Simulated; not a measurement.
# Rh4Sb4, PBE: a self-consistent calculation at fixed positions

Program: an electronic-structure code (development build), plane waves with its own PAW datasets. The cell matches entry 9009911 of the Crystallography Open Database, at 1.012 times its volume per atom.

## Input

Lengths are in Å, energies in eV and positions fractional. Keys for the starting density, mixing and convergence are left out.

```yaml
crystal:
  lattice:
    - [5.996188, 0.0, 0.0]
    - [0.0, 3.877872, 0.0]
    - [0.0, 0.0, 6.350027]
  atoms:
    - { symbol: Rh, position: [0.0053, 0.25, 0.1942], spin: 1, spin_axis: [-0.19362, 0.86482, -0.46325] }
    - { symbol: Rh, position: [0.4947, 0.75, 0.6942], spin: 1, spin_axis: [-0.28364, 0.43789, 0.85311] }
    - { symbol: Rh, position: [0.5053, 0.25, 0.3058], spin: 1, spin_axis: [-0.9378, 0.10764, 0.33006] }
    - { symbol: Rh, position: [0.9947, 0.75, 0.8058], spin: 1, spin_axis: [0.69045, 0.69503, -0.20055] }
    - { symbol: Sb, position: [0.1949, 0.25, 0.5915] }
    - { symbol: Sb, position: [0.3051, 0.75, 0.0915] }
    - { symbol: Sb, position: [0.6949, 0.25, 0.9085] }
    - { symbol: Sb, position: [0.8051, 0.75, 0.4085] }
kpoints:
  mp_grid: { grid: [3, 5, 3], shift: [0.0, 0.5, 0.5] }
magnetization:
  noncollinear: true
  spin_orbit: false
scf:
  occupations: { method: fermi_dirac }
hamiltonian:
  pseudopotentials: { kind: paw }
  xc: pbe
basis:
  ecutwfc: 420
```

## Result

- Free energy: -51553.2495 eV per cell, -6444.1562 eV per atom (its zero depends on the PAW datasets)
- Energy extrapolated to zero smearing: -51553.1973 eV per cell
- Valence electrons: 128
- k-points at the start of the run: 27
- Spin: spinor wavefunctions, with every site's spin moment under 0.01 μB

Electrons near each atom are the smooth valence density's integral over a sphere (radii in Å: Rh 1.40, Sb 1.40). The spheres may overlap, only waves up to 11 Å⁻¹ are summed, and the values aren't ionic charges.

| Atom | Electrons |
|---|---|
| Rh 1 | 16.43 |
| Rh 2 | 16.43 |
| Rh 3 | 16.43 |
| Rh 4 | 16.43 |
| Sb 5 | 13.28 |
| Sb 6 | 13.28 |
| Sb 7 | 13.28 |
| Sb 8 | 13.28 |

Long-wave Fourier components of the smooth valence density, as its integral over the cell times exp(-iG·r), in electrons:

| h k l | d, Å | Re | Im |
|---|---|---|---|
| 1 0 1 | 4.360 | 5.72 | 0.00 |
| 1 0 -1 | 4.360 | 5.72 | 0.00 |
| 0 1 1 | 3.309 | -22.8 | 0.00 |
| 0 1 -1 | 3.309 | 22.8 | 0.00 |
| 0 0 2 | 3.175 | -19.3 | 0.00 |
| 2 0 0 | 2.998 | 15.7 | 0.00 |
| 1 1 1 | 2.897 | 26.6 | 0.00 |
| 1 1 -1 | 2.897 | 26.6 | 0.00 |
| 1 -1 1 | 2.897 | -26.6 | 0.00 |
| 1 -1 -1 | 2.897 | -26.6 | 0.00 |
| 1 0 2 | 2.806 | -29.5 | 0.00 |
| 1 0 -2 | 2.806 | 29.5 | 0.00 |
| 2 0 1 | 2.711 | 8.88 | 0.00 |
| 2 0 -1 | 2.711 | -8.88 | 0.00 |

This state isn't known to be the ground state.
